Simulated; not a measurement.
# Co2F6, r2SCAN: a self-consistent calculation at fixed positions

Program: an electronic-structure code (development build), plane waves with its own PAW datasets. The cell is a known structure type with other elements put in, at an estimated volume. It was generated, and needn't be a real material.

## Input

Lengths are in Å, energies in eV and positions fractional. Keys for the starting density, mixing and convergence are left out.

```yaml
crystal:
  lattice:
    - [4.715756, 0.0, 0.0]
    - [-2.357878, 1.361322, 4.074067]
    - [2.357878, -4.083965, 0.0]
  atoms:
    - { symbol: Co, position: [0.0, 0.0, 0.0], spin: 3.0 }
    - { symbol: Co, position: [0.5, 0.5, 0.5], spin: 3.0 }
    - { symbol: F, position: [0.1424, 0.2499, 0.3575] }
    - { symbol: F, position: [0.3575, 0.2499, 0.75] }
    - { symbol: F, position: [0.75, 0.2499, 0.1424] }
    - { symbol: F, position: [0.8576, 0.7501, 0.6425] }
    - { symbol: F, position: [0.6425, 0.7501, 0.25] }
    - { symbol: F, position: [0.25, 0.7501, 0.8576] }
kpoints:
  mp_grid: { grid: [5, 5, 5], shift: [0.0, 0.0, 0.0] }
magnetization:
  spin_polarized: true
scf:
  occupations: { method: tetrahedron }
hamiltonian:
  pseudopotentials: { kind: paw }
  xc: r2scan
basis:
  ecutwfc: 500
```

## Result

- Free energy: -15120.4264 eV per cell, -1890.0533 eV per atom (its zero depends on the PAW datasets)
- Valence electrons: 76
- k-points at the start of the run: 63 (the crystal's symmetry wasn't imposed)
- Spin: collinear
- Total spin moment of the cell: about 0.0 μB

Electrons near each atom are the smooth valence density's integral over a sphere (radii in Å: Co 1.39, F 0.96). The spheres may overlap, only waves up to 11 Å⁻¹ are summed, and the values aren't ionic charges. The spin moments are the program's own, from other spheres that don't overlap.

| Atom | Electrons | Spin moment, μB |
|---|---|---|
| Co 1 | 19.08 | 0.01 |
| Co 2 | 19.07 | 0.01 |
| F 3 | 6.84 | 0.00 |
| F 4 | 6.84 | -0.02 |
| F 5 | 6.84 | 0.00 |
| F 6 | 6.84 | 0.00 |
| F 7 | 6.84 | -0.02 |
| F 8 | 6.84 | 0.00 |

Long-wave Fourier components of the smooth valence density, as its integral over the cell times exp(-iG·r), in electrons:

| h k l | d, Å | Re | Im |
|---|---|---|---|
| 0 1 0 | 4.074 | 0.02 | 0.00 |
| 0 1 -1 | 3.396 | 32.4 | 0.00 |
| 1 0 1 | 3.396 | 32.4 | 0.00 |
| 1 -1 0 | 3.396 | 32.4 | 0.00 |
| 1 1 0 | 2.447 | 16.6 | 0.00 |
| 1 -2 1 | 2.447 | 16.6 | 0.00 |
| 0 1 1 | 2.447 | 16.6 | 0.00 |
| 1 0 -1 | 2.358 | 9.01 | 0.00 |
| 1 -1 2 | 2.358 | 9.01 | 0.00 |
| 2 -1 1 | 2.358 | 9.02 | 0.00 |
| 1 1 -1 | 2.041 | 18.2 | 0.00 |
| 1 -2 2 | 2.041 | -18.2 | 0.00 |
| 1 0 2 | 2.041 | 18.2 | 0.00 |
| 1 -1 -1 | 2.041 | -18.2 | 0.00 |

This state isn't known to be the ground state.
